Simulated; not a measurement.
# Cl16, r2SCAN: a self-consistent calculation at fixed positions

Program: an electronic-structure code (development build), plane waves with its own PAW datasets. The cell matches entry 1010068 of the Crystallography Open Database, at 0.999 times its volume per atom.

## Input

Lengths are in Å, energies in eV and positions fractional. Keys for the starting density, mixing and convergence are left out.

```yaml
crystal:
  lattice:
    - [8.55807386, 0.0, 0.0]
    - [0.0, 8.55807386, 0.0]
    - [0.0, 0.0, 6.1186229]
  atoms:
    - { symbol: Cl, position: [0.125, 0.167, 0.107] }
    - { symbol: Cl, position: [0.333, 0.625, 0.607] }
    - { symbol: Cl, position: [0.875, 0.833, 0.107] }
    - { symbol: Cl, position: [0.667, 0.375, 0.607] }
    - { symbol: Cl, position: [0.625, 0.333, 0.893] }
    - { symbol: Cl, position: [0.833, 0.875, 0.393] }
    - { symbol: Cl, position: [0.375, 0.667, 0.893] }
    - { symbol: Cl, position: [0.167, 0.125, 0.393] }
    - { symbol: Cl, position: [0.375, 0.333, 0.393] }
    - { symbol: Cl, position: [0.167, 0.875, 0.893] }
    - { symbol: Cl, position: [0.625, 0.667, 0.393] }
    - { symbol: Cl, position: [0.833, 0.125, 0.893] }
    - { symbol: Cl, position: [0.875, 0.167, 0.607] }
    - { symbol: Cl, position: [0.667, 0.625, 0.107] }
    - { symbol: Cl, position: [0.125, 0.833, 0.607] }
    - { symbol: Cl, position: [0.333, 0.375, 0.107] }
kpoints:
  mp_grid: { grid: [2, 2, 3], shift: [0.5, 0.5, 0.0] }
magnetization:
  spin_polarized: false
scf:
  occupations: { method: cold, width: 0.0161 }
  lower_state_search: "off"
hamiltonian:
  pseudopotentials: { kind: paw }
  xc: r2scan
basis:
  ecutwfc: 500
```

## Result

- Free energy: -17319.7296 eV per cell, -1082.4831 eV per atom (its zero depends on the PAW datasets)
- Energy extrapolated to zero smearing: -17319.7296 eV per cell
- Valence electrons: 112
- k-points at the start of the run: 2
- Spin: not polarised

Electrons near each atom are the smooth valence density's integral over a sphere (radii in Å: Cl 1.28). The spheres may overlap, only waves up to 11 Å⁻¹ are summed, and the values aren't ionic charges.

| Atom | Electrons |
|---|---|
| Cl 1 | 6.63 |
| Cl 2 | 6.63 |
| Cl 3 | 6.63 |
| Cl 4 | 6.63 |
| Cl 5 | 6.63 |
| Cl 6 | 6.63 |
| Cl 7 | 6.63 |
| Cl 8 | 6.63 |
| Cl 9 | 6.63 |
| Cl 10 | 6.63 |
| Cl 11 | 6.63 |
| Cl 12 | 6.63 |
| Cl 13 | 6.63 |
| Cl 14 | 6.63 |
| Cl 15 | 6.63 |
| Cl 16 | 6.63 |

Long-wave Fourier components of the smooth valence density, as its integral over the cell times exp(-iG·r), in electrons:

| h k l | d, Å | Re | Im |
|---|---|---|---|
| 1 1 0 | 6.051 | 33.0 | 0.00 |
| 1 -1 0 | 6.051 | 33.0 | 0.00 |
| 1 1 1 | 4.303 | 0.00 | 30.2 |
| 1 1 -1 | 4.303 | 0.00 | -30.2 |
| 1 -1 1 | 4.303 | 0.00 | -30.2 |
| 1 -1 -1 | 4.303 | 0.00 | 30.2 |
| 0 2 0 | 4.279 | -19.3 | 0.00 |
| 2 0 0 | 4.279 | -19.3 | 0.00 |
| 1 2 1 | 3.245 | 5.92 | 0.00 |
| 1 2 -1 | 3.245 | 5.92 | 0.00 |
| 1 -2 1 | 3.245 | -5.92 | 0.00 |
| 1 -2 -1 | 3.245 | -5.92 | 0.00 |
| 2 1 1 | 3.245 | -5.92 | 0.00 |
| 2 1 -1 | 3.245 | -5.92 | 0.00 |

This state isn't known to be the ground state.
